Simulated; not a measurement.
# TaAuN2, a composed functional: a self-consistent calculation at fixed positions

Program: an electronic-structure code (development build), plane waves with its own PAW datasets. The cell is a known structure type with other elements put in, at an estimated volume. It was generated, and needn't be a real material.

## Input

Lengths are in Å, energies in eV and positions fractional. Keys for the starting density, mixing and convergence are left out.

```yaml
crystal:
  lattice:
    - [3.25536, 0.0, 0.0]
    - [-1.62768, 2.819229, 0.0]
    - [0.0, -1.879483, 6.033908]
  atoms:
    - { symbol: Ta, position: [0.5, 0.0, 0.5] }
    - { symbol: Au, position: [0.0, 0.0, 0.0] }
    - { symbol: "N", position: [0.119, 0.238, 0.357] }
    - { symbol: "N", position: [0.881, 0.762, 0.643] }
kpoints:
  mp_grid: { grid: [6, 7, 3], shift: [0.0, 0.5, 0.0] }
magnetization:
  spin_polarized: false
scf:
  occupations: { method: fermi_dirac, width: 0.0145 }
  lower_state_search: "off"
hamiltonian:
  pseudopotentials: { kind: paw }
  xc: { exchange: r2scan, correlation: pbe }
basis:
  ecutwfc: 500
```

## Result

- Free energy: -23875.6693 eV per cell, -5968.9173 eV per atom (its zero depends on the PAW datasets)
- Energy extrapolated to zero smearing: -23875.6693 eV per cell
- Valence electrons: 42
- k-points at the start of the run: 64
- Spin: not polarised

Electrons near each atom are the smooth valence density's integral over a sphere (radii in Å: Ta 1.40, Au 1.40, N 1.02). The spheres may overlap, only waves up to 11 Å⁻¹ are summed, and the values aren't ionic charges.

| Atom | Electrons |
|---|---|
| Ta 1 | 11.64 |
| Au 2 | 17.80 |
| N 3 | 5.15 |
| N 4 | 5.15 |

Long-wave Fourier components of the smooth valence density, as its integral over the cell times exp(-iG·r), in electrons:

| h k l | d, Å | Re | Im |
|---|---|---|---|
| 0 0 1 | 6.034 | 0.41 | 0.00 |
| 0 0 2 | 3.017 | 16.9 | 0.00 |
| 0 1 -1 | 2.786 | 9.86 | 0.00 |
| 1 0 0 | 2.786 | 9.86 | 0.00 |
| 1 -1 0 | 2.786 | 9.86 | 0.00 |
| 0 1 0 | 2.692 | 16.6 | 0.00 |
| 1 0 -1 | 2.692 | 16.6 | 0.00 |
| 1 -1 1 | 2.692 | 16.6 | 0.00 |
| 0 1 -2 | 2.393 | 8.51 | 0.00 |
| 1 0 1 | 2.393 | 8.51 | 0.00 |
| 1 -1 -1 | 2.393 | 8.51 | 0.00 |
| 0 1 1 | 2.224 | -0.05 | 0.00 |
| 1 0 -2 | 2.224 | -0.05 | 0.00 |
| 1 -1 2 | 2.224 | -0.05 | 0.00 |

This state isn't known to be the ground state.
